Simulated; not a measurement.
# Cs2YCl6Na, HSE06: a self-consistent calculation at fixed positions

Program: an electronic-structure code (development build), plane waves with its own PAW datasets. The cell matches entry 4344487 of the Crystallography Open Database, at 1.012 times its volume per atom.

## Input

Lengths are in Å, energies in eV and positions fractional. Keys for the starting density, mixing and convergence are left out.

```yaml
crystal:
  lattice:
    - [0.0, 5.392084, 5.392084]
    - [5.392084, 0.0, 5.392084]
    - [5.392084, 5.392084, 0.0]
  atoms:
    - { symbol: Cs, position: [0.25, 0.25, 0.25] }
    - { symbol: Cs, position: [0.75, 0.75, 0.75] }
    - { symbol: "Y", position: [0.0, 0.0, 0.0] }
    - { symbol: Cl, position: [0.7561, 0.2439, 0.2439] }
    - { symbol: Cl, position: [0.2439, 0.7561, 0.2439] }
    - { symbol: Cl, position: [0.2439, 0.7561, 0.7561] }
    - { symbol: Cl, position: [0.7561, 0.2439, 0.7561] }
    - { symbol: Cl, position: [0.2439, 0.2439, 0.7561] }
    - { symbol: Cl, position: [0.7561, 0.7561, 0.2439] }
    - { symbol: Na, position: [0.5, 0.5, 0.5] }
kpoints:
  mp_grid: { grid: [2, 2, 2], shift: [0, 0, 0] }
magnetization:
  spin_polarized: false
scf:
  occupations: { method: gaussian, width: 0.0987 }
hamiltonian:
  pseudopotentials: { kind: paw }
  xc: hse06
basis:
  ecutwfc: 420
```

## Result

The hybrid ran on the mesh above. Its free energy and density were then corrected to a 3×3×3 mesh, by adding the change that a PBE run showed between the two meshes.

- Free energy: -23192.5732 eV per cell, -2319.2573 eV per atom (its zero depends on the PAW datasets)
- Valence electrons: 80
- k-points at the start of the run: 3
- Spin: not polarised

Electrons near each atom are the smooth valence density's integral over a sphere (radii in Å: Cs 1.40, Y 1.40, Cl 1.28, Na 1.40). The spheres may overlap, only waves up to 11 Å⁻¹ are summed, and the values aren't ionic charges.

| Atom | Electrons |
|---|---|
| Cs 1 | 6.68 |
| Cs 2 | 6.68 |
| Y 3 | 8.78 |
| Cl 4 | 6.27 |
| Cl 5 | 6.27 |
| Cl 6 | 6.27 |
| Cl 7 | 6.27 |
| Cl 8 | 6.27 |
| Cl 9 | 6.27 |
| Na 10 | 8.26 |

Long-wave Fourier components of the smooth valence density, as its integral over the cell times exp(-iG·r), in electrons:

| h k l | d, Å | Re | Im |
|---|---|---|---|
| 0 0 1 | 6.226 | 2.01 | 0.00 |
| 0 1 0 | 6.226 | 2.01 | 0.00 |
| 1 0 0 | 6.226 | 2.01 | 0.00 |
| 1 1 1 | 6.226 | 2.01 | 0.00 |
| 0 1 1 | 5.392 | 15.4 | 0.00 |
| 1 0 1 | 5.392 | 15.4 | 0.00 |
| 1 1 0 | 5.392 | 15.4 | 0.00 |
| 1 2 1 | 3.813 | 13.2 | 0.00 |
| 2 1 1 | 3.813 | 13.2 | 0.00 |
| 0 1 -1 | 3.813 | 13.2 | 0.00 |
| 1 0 -1 | 3.813 | 13.2 | 0.00 |
| 1 1 2 | 3.813 | 13.2 | 0.00 |
| 1 -1 0 | 3.813 | 13.2 | 0.00 |
| 0 1 2 | 3.252 | -1.53 | 0.00 |

This state isn't known to be the ground state.
